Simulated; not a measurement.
# Mg8Sb8Ba4, a composed functional: a self-consistent calculation at fixed positions

Program: an electronic-structure code (development build), plane waves with its own PAW datasets. The cell is a crystal's, with a point defect. It was generated, and needn't be a real material.

## Input

Lengths are in Å, energies in eV and positions fractional. Keys for the starting density, mixing and convergence are left out.

```yaml
crystal:
  lattice:
    - [2.519898, 4.202273, -8.109099]
    - [-4.652336, 8.259885, 0.040309]
    - [2.156208, 4.071335, 7.935235]
  atoms:
    - { symbol: Mg, position: [0.405019, 0.150994, 0.997403] }
    - { symbol: Mg, position: [0.326677, 0.691726, 0.96066] }
    - { symbol: Mg, position: [0.865216, 0.134728, 0.484941] }
    - { symbol: Mg, position: [0.836005, 0.69006, 0.437498] }
    - { symbol: Mg, position: [0.113117, 0.356668, 0.522683] }
    - { symbol: Mg, position: [0.154419, 0.857991, 0.495675] }
    - { symbol: Mg, position: [0.654728, 0.320273, 0.025517] }
    - { symbol: Sb, position: [0.644144, 0.835404, 0.044934] }
    - { symbol: Sb, position: [0.049706, 0.14806, 0.342656] }
    - { symbol: Sb, position: [0.956647, 0.70074, 0.256137] }
    - { symbol: Sb, position: [0.565229, 0.121118, 0.82141] }
    - { symbol: Sb, position: [0.521226, 0.668604, 0.808422] }
    - { symbol: Sb, position: [0.498873, 0.321365, 0.218681] }
    - { symbol: Sb, position: [0.45305, 0.83066, 0.210492] }
    - { symbol: Mg, position: [0.011994, 0.306153, 0.699017] }
    - { symbol: Sb, position: [0.970887, 0.849349, 0.718153] }
    - { symbol: Ba, position: [0.013307, 0.98629, 0.028925] }
    - { symbol: Ba, position: [0.01577, 0.514318, 0.992644] }
    - { symbol: Ba, position: [0.571859, 0.981466, 0.558387] }
    - { symbol: Ba, position: [0.477303, 0.495331, 0.490163] }
kpoints:
  mp_grid: { grid: [3, 3, 3], shift: [0.5, 0.0, 0.5] }
magnetization:
  spin_polarized: false
scf:
  occupations: { method: fermi_dirac }
  lower_state_search: "off"
hamiltonian:
  pseudopotentials: { kind: paw }
  xc:
    exchange: { pbe: { weight: 1.0, kappa: 0.697, mu: 0.1267 } }
    correlation: pbe
basis:
  ecutwfc: 420
```

## Result

- Free energy: -89905.7790 eV per cell, -4495.2890 eV per atom (its zero depends on the PAW datasets)
- Energy extrapolated to zero smearing: -89905.6372 eV per cell
- Valence electrons: 240
- k-points at the start of the run: 14
- Spin: not polarised

Electrons near each atom are the smooth valence density's integral over a sphere (radii in Å: Mg 1.40, Sb 1.40, Ba 1.40). The spheres may overlap, only waves up to 11 Å⁻¹ are summed, and the values aren't ionic charges.

| Atom | Electrons |
|---|---|
| Mg 1 | 8.95 |
| Mg 2 | 8.97 |
| Mg 3 | 9.16 |
| Mg 4 | 9.10 |
| Mg 5 | 8.97 |
| Mg 6 | 9.07 |
| Mg 7 | 8.88 |
| Sb 8 | 13.53 |
| Sb 9 | 13.32 |
| Sb 10 | 13.58 |
| Sb 11 | 13.36 |
| Sb 12 | 13.21 |
| Sb 13 | 13.24 |
| Sb 14 | 13.23 |
| Mg 15 | 9.01 |
| Sb 16 | 13.39 |
| Ba 17 | 7.41 |
| Ba 18 | 7.36 |
| Ba 19 | 7.44 |
| Ba 20 | 7.35 |

Long-wave Fourier components of the smooth valence density, as its integral over the cell times exp(-iG·r), in electrons:

| h k l | d, Å | Re | Im |
|---|---|---|---|
| 0 1 0 | 8.111 | 20.8 | 14.9 |
| 1 0 -1 | 8.015 | -43.0 | 6.94 |
| 1 1 0 | 7.396 | -1.38 | 7.61 |
| 1 0 0 | 7.393 | -5.45 | 11.4 |
| 0 1 1 | 7.299 | 1.27 | 13.6 |
| 0 0 1 | 7.114 | 7.58 | -9.09 |
| 1 -1 -1 | 5.794 | -0.99 | 0.32 |
| 1 1 -1 | 5.613 | -3.16 | 4.13 |
| 1 1 1 | 4.748 | -9.20 | 10.4 |
| 2 0 -1 | 4.566 | -11.0 | -2.19 |
| 0 2 1 | 4.556 | -1.11 | 11.3 |
| 1 2 0 | 4.533 | 7.73 | -3.82 |
| 1 -1 0 | 4.531 | 5.20 | 4.35 |
| 2 1 -1 | 4.521 | 15.4 | -0.06 |

This state isn't known to be the ground state.
